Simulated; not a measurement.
# C2PbN2S2, a composed functional: a self-consistent calculation at fixed positions

Program: an electronic-structure code (development build), plane waves with its own PAW datasets. The cell is a known structure type with other elements put in, then strained and with its atoms displaced. It was generated, and needn't be a real material.

## Input

Lengths are in Å, energies in eV and positions fractional. Keys for the starting density, mixing and convergence are left out.

```yaml
crystal:
  lattice:
    - [-0.020826, 4.170255, 0.030466]
    - [5.561214, -2.113152, -0.013017]
    - [0.601731, -0.051348, -6.629398]
  atoms:
    - { symbol: C, position: [0.243966, 0.517925, 0.79745] }
    - { symbol: C, position: [0.734578, 0.444698, 0.22628] }
    - { symbol: Pb, position: [0.99513, 0.999506, 0.985164] }
    - { symbol: "N", position: [0.371842, 0.721344, 0.852667] }
    - { symbol: "N", position: [0.589336, 0.243035, 0.160369] }
    - { symbol: S, position: [0.149438, 0.245358, 0.68079] }
    - { symbol: S, position: [0.858679, 0.74935, 0.308146] }
kpoints:
  mp_grid: { grid: [5, 3, 3], shift: [0.5, 0.0, 0.5] }
magnetization:
  spin_polarized: false
scf:
  occupations: { method: fermi_dirac }
  lower_state_search: "off"
hamiltonian:
  pseudopotentials: { kind: paw }
  xc: { exchange: { rpbe: 0.35, rpw86: 0.65 }, correlation: lyp }
basis:
  ecutwfc: 420
```

## Result

- Free energy: -15058.5557 eV per cell, -2151.2222 eV per atom (its zero depends on the PAW datasets)
- Energy extrapolated to zero smearing: -15058.5532 eV per cell
- Valence electrons: 44
- k-points at the start of the run: 23
- Spin: not polarised

Electrons near each atom are the smooth valence density's integral over a sphere (radii in Å: C 1.06, Pb 1.40, N 1.02, S 1.32). The spheres may overlap, only waves up to 11 Å⁻¹ are summed, and the values aren't ionic charges.

| Atom | Electrons |
|---|---|
| C 1 | 4.48 |
| C 2 | 4.31 |
| Pb 3 | 12.06 |
| N 4 | 5.17 |
| N 5 | 5.11 |
| S 6 | 5.56 |
| S 7 | 5.42 |

Long-wave Fourier components of the smooth valence density, as the integral over the cell of the density times exp(-iG·r), in electrons:

| h k l | d, Å | Re | Im |
|---|---|---|---|
| 0 0 1 | 6.629 | 14.6 | 0.58 |
| 0 1 0 | 5.528 | 4.26 | -0.74 |
| 0 1 1 | 4.447 | 7.87 | 0.72 |
| 0 1 -1 | 4.069 | 8.72 | 0.24 |
| 1 -1 0 | 3.913 | 9.28 | 0.03 |
| 1 0 0 | 3.890 | 7.21 | -0.59 |
| 1 -1 -1 | 3.439 | 17.2 | -0.46 |
| 1 0 1 | 3.382 | 16.6 | 1.09 |
| 1 0 -1 | 3.329 | -9.18 | -1.99 |
| 0 0 2 | 3.315 | -3.05 | 2.04 |
| 1 -1 1 | 3.304 | -9.04 | 1.86 |
| 0 1 2 | 2.963 | 0.80 | 0.81 |
| 1 -2 0 | 2.773 | 11.1 | -0.49 |
| 0 2 0 | 2.764 | -0.53 | -0.69 |

This state isn't known to be the ground state.
